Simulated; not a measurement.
# Co6Mn2, PBEsol with spin-orbit coupling: a self-consistent calculation at fixed positions

Program: an electronic-structure code (development build), plane waves with its own PAW datasets. The cell is a known structure type with other elements put in, at an estimated volume. It was generated, and needn't be a real material.

## Input

Lengths are in Å, energies in eV and positions fractional. Keys for the starting density, mixing and convergence are left out.

```yaml
crystal:
  lattice:
    - [5.004276, 0.0, 0.0]
    - [0.0, 4.178135, 0.0]
    - [0.0, 0.0, 4.395541]
  atoms:
    - { symbol: Co, position: [0.25, 0.0, 0.157], spin: 3, spin_axis: [0.0, 0.0, 1.0] }
    - { symbol: Co, position: [0.75, 0.0, 0.157], spin: -3, spin_axis: [0.0, 0.0, 1.0] }
    - { symbol: Co, position: [0.75, 0.5, 0.843], spin: 3, spin_axis: [0.0, 0.0, 1.0] }
    - { symbol: Co, position: [0.25, 0.5, 0.843], spin: -3, spin_axis: [0.0, 0.0, 1.0] }
    - { symbol: Co, position: [0.0, 0.5, 0.343], spin: 3, spin_axis: [0.0, 0.0, 1.0] }
    - { symbol: Co, position: [0.5, 0.0, 0.657], spin: -3, spin_axis: [0.0, 0.0, 1.0] }
    - { symbol: Mn, position: [0.0, 0.0, 0.657], spin: 4.5, spin_axis: [0.0, 0.0, 1.0] }
    - { symbol: Mn, position: [0.5, 0.5, 0.343], spin: -4.5, spin_axis: [0.0, 0.0, 1.0] }
kpoints:
  mp_grid: { grid: [4, 4, 4], shift: [0.0, 0.0, 0.5] }
magnetization:
  noncollinear: true
  spin_orbit: true
scf:
  occupations: { method: fermi_dirac }
hamiltonian:
  pseudopotentials: { kind: paw_fr }
  xc: pbesol
basis:
  ecutwfc: 420
```

## Result

- Free energy: -38296.0621 eV per cell, -4787.0078 eV per atom (its zero depends on the PAW datasets)
- Energy extrapolated to zero smearing: -38295.8104 eV per cell
- Valence electrons: 132
- k-points at the start of the run: 32
- Spin: spinor wavefunctions
- Total spin moment of the cell: about (0.0, 0.0, 0.0) μB

Electrons near each atom are the smooth valence density's integral over a sphere (radii in Å: Co 1.39, Mn 1.40). The spheres may overlap, only waves up to 11 Å⁻¹ are summed, and the values aren't ionic charges. The spin moments are the program's own, under a smooth weight round each atom that overlaps its neighbours', so an atom can show some of a neighbour's spin and they needn't add up to the total.

| Atom | Electrons | Spin moment (x, y, z), μB |
|---|---|---|
| Co 1 | 17.00 | 0.08, 0.00, 0.21 |
| Co 2 | 17.00 | -0.09, 0.00, 0.20 |
| Co 3 | 17.00 | 0.09, 0.00, -0.20 |
| Co 4 | 17.00 | -0.08, 0.00, -0.21 |
| Co 5 | 17.01 | -0.02, 0.00, 0.85 |
| Co 6 | 17.01 | 0.02, 0.00, -0.85 |
| Mn 7 | 14.89 | -0.04, 0.00, 2.15 |
| Mn 8 | 14.89 | 0.04, 0.00, -2.15 |

Long-wave Fourier components of the smooth valence density, as its integral over the cell times exp(-iG·r), in electrons:

| h k l | d, Å | Re | Im |
|---|---|---|---|
| 0 0 1 | 4.396 | 2.40 | 0.00 |
| 1 0 1 | 3.303 | 0.00 | -3.68 |
| 1 0 -1 | 3.303 | 0.00 | 3.68 |
| 1 1 0 | 3.207 | -4.41 | 0.00 |
| 1 -1 0 | 3.207 | -4.41 | 0.00 |
| 0 1 1 | 3.028 | 0.00 | -3.73 |
| 0 1 -1 | 3.028 | 0.00 | 3.73 |
| 1 1 1 | 2.591 | 2.43 | 0.00 |
| 1 1 -1 | 2.591 | 2.43 | 0.00 |
| 1 -1 1 | 2.591 | 2.43 | 0.00 |
| 1 -1 -1 | 2.591 | 2.43 | 0.00 |
| 2 0 0 | 2.502 | -4.34 | 0.00 |
| 0 0 2 | 2.198 | -30.4 | 0.00 |
| 2 0 1 | 2.175 | -42.6 | 0.00 |

This state isn't known to be the ground state.
